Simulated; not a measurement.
# Ta2Sb2, a composed functional: a self-consistent calculation at fixed positions

Program: an electronic-structure code (development build), plane waves with its own PAW datasets. The cell is a known structure type with other elements put in, then strained and with its atoms displaced. It was generated, and needn't be a real material.

## Input

Lengths are in Å, energies in eV and positions fractional. Keys for the starting density, mixing and convergence are left out.

```yaml
crystal:
  lattice:
    - [0.049108, 3.439601, -0.017276]
    - [3.571606, 0.049108, 0.03693]
    - [1.747199, 1.7739, -6.156946]
  atoms:
    - { symbol: Ta, position: [0.00956, 0.988386, 0.004522] }
    - { symbol: Ta, position: [0.73917, 0.255922, 0.506702] }
    - { symbol: Sb, position: [0.529307, 0.491452, 0.99521] }
    - { symbol: Sb, position: [0.230202, 0.732761, 0.522528] }
kpoints:
  mp_grid: { grid: [5, 5, 3], shift: [0.0, 0.5, 0.0] }
magnetization:
  spin_polarized: false
scf:
  occupations: { method: cold, width: 0.03 }
  lower_state_search: "off"
hamiltonian:
  pseudopotentials: { kind: paw }
  xc:
    exchange: { pbe: { weight: 1.0, kappa: 0.665, mu: 0.1538 } }
    correlation: pbe
basis:
  ecutwfc: 420
```

## Result

- Free energy: -32513.0160 eV per cell, -8128.2540 eV per atom (its zero depends on the PAW datasets)
- Energy extrapolated to zero smearing: -32513.0161 eV per cell
- Valence electrons: 56
- k-points at the start of the run: 38
- Spin: not polarised

Electrons near each atom are the smooth valence density's integral over a sphere (radii in Å: Ta 1.40, Sb 1.40). The spheres may overlap, only waves up to 11 Å⁻¹ are summed, and the values aren't ionic charges.

| Atom | Electrons |
|---|---|
| Ta 1 | 11.70 |
| Ta 2 | 11.69 |
| Sb 3 | 13.80 |
| Sb 4 | 13.80 |

Long-wave Fourier components of the smooth valence density, as its integral over the cell times exp(-iG·r), in electrons:

| h k l | d, Å | Re | Im |
|---|---|---|---|
| 0 0 1 | 6.165 | 0.13 | 2.35 |
| 0 1 0 | 3.448 | -3.54 | 2.15 |
| 0 1 1 | 3.410 | -1.86 | -2.68 |
| 1 0 1 | 3.321 | -1.75 | 3.02 |
| 1 0 0 | 3.303 | -1.37 | -0.83 |
| 0 0 2 | 3.083 | 31.4 | -2.96 |
| 0 1 -1 | 2.724 | -0.38 | -1.70 |
| 0 1 2 | 2.668 | -1.63 | 1.47 |
| 1 0 2 | 2.651 | -3.47 | -1.89 |
| 1 0 -1 | 2.624 | -3.63 | 3.62 |
| 1 1 1 | 2.512 | -0.01 | -1.45 |
| 1 -1 0 | 2.442 | -0.22 | -2.99 |
| 1 1 0 | 2.332 | 22.8 | 0.90 |
| 1 1 2 | 2.321 | 22.9 | -1.28 |

This state isn't known to be the ground state.
